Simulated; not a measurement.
# Ni6TiO8, a composed functional: a self-consistent calculation at fixed positions

Program: an electronic-structure code (development build), plane waves with its own PAW datasets. The cell is a known structure type with other elements put in, at an estimated volume. It was generated, and needn't be a real material.

## Input

Lengths are in Å, energies in eV and positions fractional. Keys for the starting density, mixing and convergence are left out.

```yaml
crystal:
  lattice:
    - [0.0, 4.23078202, 4.23078202]
    - [4.23078202, 0.0, 4.23078202]
    - [4.23078202, 4.23078202, 0.0]
  atoms:
    - { symbol: Ni, position: [0.5, 0.0, 0.0] }
    - { symbol: Ni, position: [0.5, 0.0, 0.5] }
    - { symbol: Ni, position: [0.0, 0.5, 0.5] }
    - { symbol: Ni, position: [0.0, 0.5, 0.0] }
    - { symbol: Ni, position: [0.5, 0.5, 0.0] }
    - { symbol: Ni, position: [0.0, 0.0, 0.5] }
    - { symbol: Ti, position: [0.0, 0.0, 0.0] }
    - { symbol: O, position: [0.25, 0.25, 0.25] }
    - { symbol: O, position: [0.75, 0.75, 0.75] }
    - { symbol: O, position: [0.769, 0.231, 0.231] }
    - { symbol: O, position: [0.231, 0.769, 0.231] }
    - { symbol: O, position: [0.231, 0.769, 0.769] }
    - { symbol: O, position: [0.769, 0.231, 0.769] }
    - { symbol: O, position: [0.231, 0.231, 0.769] }
    - { symbol: O, position: [0.769, 0.769, 0.231] }
kpoints:
  mp_grid: { grid: [4, 4, 4], shift: [0.0, 0.0, 0.0] }
magnetization:
  spin_polarized: false
scf:
  occupations: { method: cold, width: 0.0864 }
  lower_state_search: "off"
hamiltonian:
  pseudopotentials: { kind: paw }
  xc: { exchange: r2scan, correlation: pbesol }
basis:
  ecutwfc: 500
```

## Result

- Free energy: -42162.0941 eV per cell, -2810.8063 eV per atom (its zero depends on the PAW datasets)
- Energy extrapolated to zero smearing: -42162.0834 eV per cell
- Valence electrons: 168
- k-points at the start of the run: 8
- Spin: not polarised

Electrons near each atom are the smooth valence density's integral over a sphere (radii in Å: Ni 1.38, Ti 1.40, O 0.95). The spheres may overlap, only waves up to 11 Å⁻¹ are summed, and the values aren't ionic charges.

| Atom | Electrons |
|---|---|
| Ni 1 | 17.52 |
| Ni 2 | 17.52 |
| Ni 3 | 17.52 |
| Ni 4 | 17.52 |
| Ni 5 | 17.52 |
| Ni 6 | 17.52 |
| Ti 7 | 12.03 |
| O 8 | 5.66 |
| O 9 | 5.66 |
| O 10 | 5.72 |
| O 11 | 5.72 |
| O 12 | 5.72 |
| O 13 | 5.72 |
| O 14 | 5.72 |
| O 15 | 5.72 |

Long-wave Fourier components of the smooth valence density, as its integral over the cell times exp(-iG·r), in electrons:

| h k l | d, Å | Re | Im |
|---|---|---|---|
| 0 0 1 | 4.885 | 13.2 | 0.00 |
| 0 1 0 | 4.885 | 13.2 | 0.00 |
| 1 0 0 | 4.885 | 13.2 | 0.00 |
| 1 1 1 | 4.885 | 13.2 | 0.00 |
| 0 1 1 | 4.231 | -21.3 | 0.00 |
| 1 0 1 | 4.231 | -21.3 | 0.00 |
| 1 1 0 | 4.231 | -21.3 | 0.00 |
| 0 1 -1 | 2.992 | -19.3 | 0.00 |
| 1 0 -1 | 2.992 | -19.3 | 0.00 |
| 1 1 2 | 2.992 | -19.3 | 0.00 |
| 1 2 1 | 2.992 | -19.3 | 0.00 |
| 1 -1 0 | 2.992 | -19.3 | 0.00 |
| 2 1 1 | 2.992 | -19.3 | 0.00 |
| 0 1 2 | 2.551 | 5.33 | 0.00 |

This state isn't known to be the ground state.
